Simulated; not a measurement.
# Lu4Br4O4F, LDA: a self-consistent calculation at fixed positions

Program: an electronic-structure code (development build), plane waves with its own PAW datasets. The cell is a crystal's, with a point defect. It was generated, and needn't be a real material.

## Input

Lengths are in Å, energies in eV and positions fractional. Keys for the starting density, mixing and convergence are left out.

```yaml
crystal:
  lattice:
    - [7.616126, -0.160554, -0.046345]
    - [-0.080277, 3.690295, -0.011021]
    - [-0.051422, -0.024456, 8.57061]
  atoms:
    - { symbol: Lu, position: [0.382032, 0.784164, 0.351316] }
    - { symbol: Lu, position: [0.88691, 0.751485, 0.368718] }
    - { symbol: Lu, position: [0.125612, 0.265927, 0.617716] }
    - { symbol: Lu, position: [0.612552, 0.258356, 0.614029] }
    - { symbol: Br, position: [0.131406, 0.252504, 0.146233] }
    - { symbol: Br, position: [0.631189, 0.265261, 0.185701] }
    - { symbol: Br, position: [0.364825, 0.739085, 0.806115] }
    - { symbol: Br, position: [0.874128, 0.653817, 0.83245] }
    - { symbol: O, position: [0.369703, 0.319375, 0.513574] }
    - { symbol: O, position: [0.86785, 0.288406, 0.494147] }
    - { symbol: O, position: [0.115658, 0.789827, 0.498421] }
    - { symbol: O, position: [0.621859, 0.742495, 0.483364] }
    - { symbol: F, position: [0.864392, 0.147195, 0.034233] }
kpoints:
  mp_grid: { grid: [3, 5, 2], shift: [0.5, 0.5, 0.0] }
magnetization:
  spin_polarized: false
scf:
  occupations: { method: fermi_dirac }
  lower_state_search: "off"
hamiltonian:
  pseudopotentials: { kind: paw }
  xc: lda
basis:
  ecutwfc: 420
```

## Result

- Free energy: -71782.0252 eV per cell, -5521.6942 eV per atom (its zero depends on the PAW datasets)
- Energy extrapolated to zero smearing: -71781.9355 eV per cell
- Valence electrons: 159
- k-points at the start of the run: 16
- Spin: not polarised

Electrons near each atom are the smooth valence density's integral over a sphere (radii in Å: Lu 1.40, Br 1.40, O 0.95, F 0.96). The spheres may overlap, only waves up to 11 Å⁻¹ are summed, and the values aren't ionic charges.

| Atom | Electrons |
|---|---|
| Lu 1 | 22.95 |
| Lu 2 | 23.26 |
| Lu 3 | 23.29 |
| Lu 4 | 23.22 |
| Br 5 | 6.02 |
| Br 6 | 6.09 |
| Br 7 | 6.10 |
| Br 8 | 6.00 |
| O 9 | 5.79 |
| O 10 | 5.79 |
| O 11 | 5.82 |
| O 12 | 5.78 |
| F 13 | 6.59 |

Long-wave Fourier components of the smooth valence density, as its integral over the cell times exp(-iG·r), in electrons:

| h k l | d, Å | Re | Im |
|---|---|---|---|
| 0 0 1 | 8.570 | -70.0 | -6.04 |
| 1 0 0 | 7.610 | 4.00 | 3.15 |
| 1 0 -1 | 5.726 | 2.35 | 4.42 |
| 1 0 1 | 5.656 | 7.64 | 3.79 |
| 0 0 2 | 4.285 | 13.9 | -3.32 |
| 2 0 0 | 3.805 | 5.42 | 5.95 |
| 1 0 -2 | 3.754 | 10.0 | 6.61 |
| 1 0 2 | 3.714 | 5.41 | 7.65 |
| 0 1 0 | 3.688 | -0.39 | -5.25 |
| 2 0 -1 | 3.494 | -46.6 | 10.6 |
| 2 0 1 | 3.462 | 34.2 | 7.75 |
| 0 1 -1 | 3.395 | -36.1 | 6.17 |
| 0 1 1 | 3.380 | 44.1 | -9.13 |
| 1 -1 0 | 3.376 | -3.48 | 0.68 |

This state isn't known to be the ground state.
